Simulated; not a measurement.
# FeAs, a composed functional: a self-consistent calculation at fixed positions

Program: an electronic-structure code (development build), plane waves with its own PAW datasets. The cell is a known structure type with other elements put in, then strained and with its atoms displaced. It was generated, and needn't be a real material.

## Input

Lengths are in Å, energies in eV and positions fractional. Keys for the starting density, mixing and convergence are left out.

```yaml
crystal:
  lattice:
    - [0.009961, 2.675041, 2.67942]
    - [2.621508, 0.02365, 2.665732]
    - [2.626764, 2.666609, 0.018393]
  atoms:
    - { symbol: Fe, position: [0.569996, 0.479659, 0.443966] }
    - { symbol: As, position: [0.992994, 0.96491, 0.992388] }
kpoints:
  mp_grid: { grid: [6, 6, 6], shift: [0.5, 0.5, 0.0] }
magnetization:
  spin_polarized: false
scf:
  occupations: { method: fermi_dirac }
  lower_state_search: "off"
hamiltonian:
  pseudopotentials: { kind: paw }
  xc: { exchange: r2scan, correlation: pbe }
basis:
  ecutwfc: 500
```

## Result

- Free energy: -9347.4285 eV per cell, -4673.7143 eV per atom (its zero depends on the PAW datasets)
- Energy extrapolated to zero smearing: -9347.3631 eV per cell
- Valence electrons: 31
- k-points at the start of the run: 108
- Spin: not polarised

Electrons near each atom are the smooth valence density's integral over a sphere (radii in Å: Fe 1.40, As 1.40). The spheres may overlap, only waves up to 11 Å⁻¹ are summed, and the values aren't ionic charges.

| Atom | Electrons |
|---|---|
| Fe 1 | 15.36 |
| As 2 | 14.08 |

Long-wave Fourier components of the smooth valence density, as its integral over the cell times exp(-iG·r), in electrons:

| h k l | d, Å | Re | Im |
|---|---|---|---|
| 1 1 1 | 3.076 | -1.86 | 2.73 |
| 1 0 0 | 3.061 | -0.25 | 5.47 |
| 0 0 1 | 3.048 | -0.66 | -3.55 |
| 0 1 0 | 3.040 | -1.53 | 0.77 |
| 1 1 0 | 2.663 | 18.9 | -0.90 |
| 1 0 1 | 2.659 | 19.7 | -0.10 |
| 0 1 1 | 2.619 | 18.0 | 7.25 |
| 2 1 1 | 1.893 | 13.7 | -0.79 |
| 1 1 2 | 1.871 | 13.5 | 5.36 |
| 0 1 -1 | 1.870 | 14.2 | -0.62 |
| 1 2 1 | 1.869 | 13.5 | 4.67 |
| 1 0 -1 | 1.866 | 12.1 | -5.65 |
| 1 -1 0 | 1.861 | 13.1 | -5.40 |
| 2 2 1 | 1.610 | -1.70 | 4.74 |

This state isn't known to be the ground state.
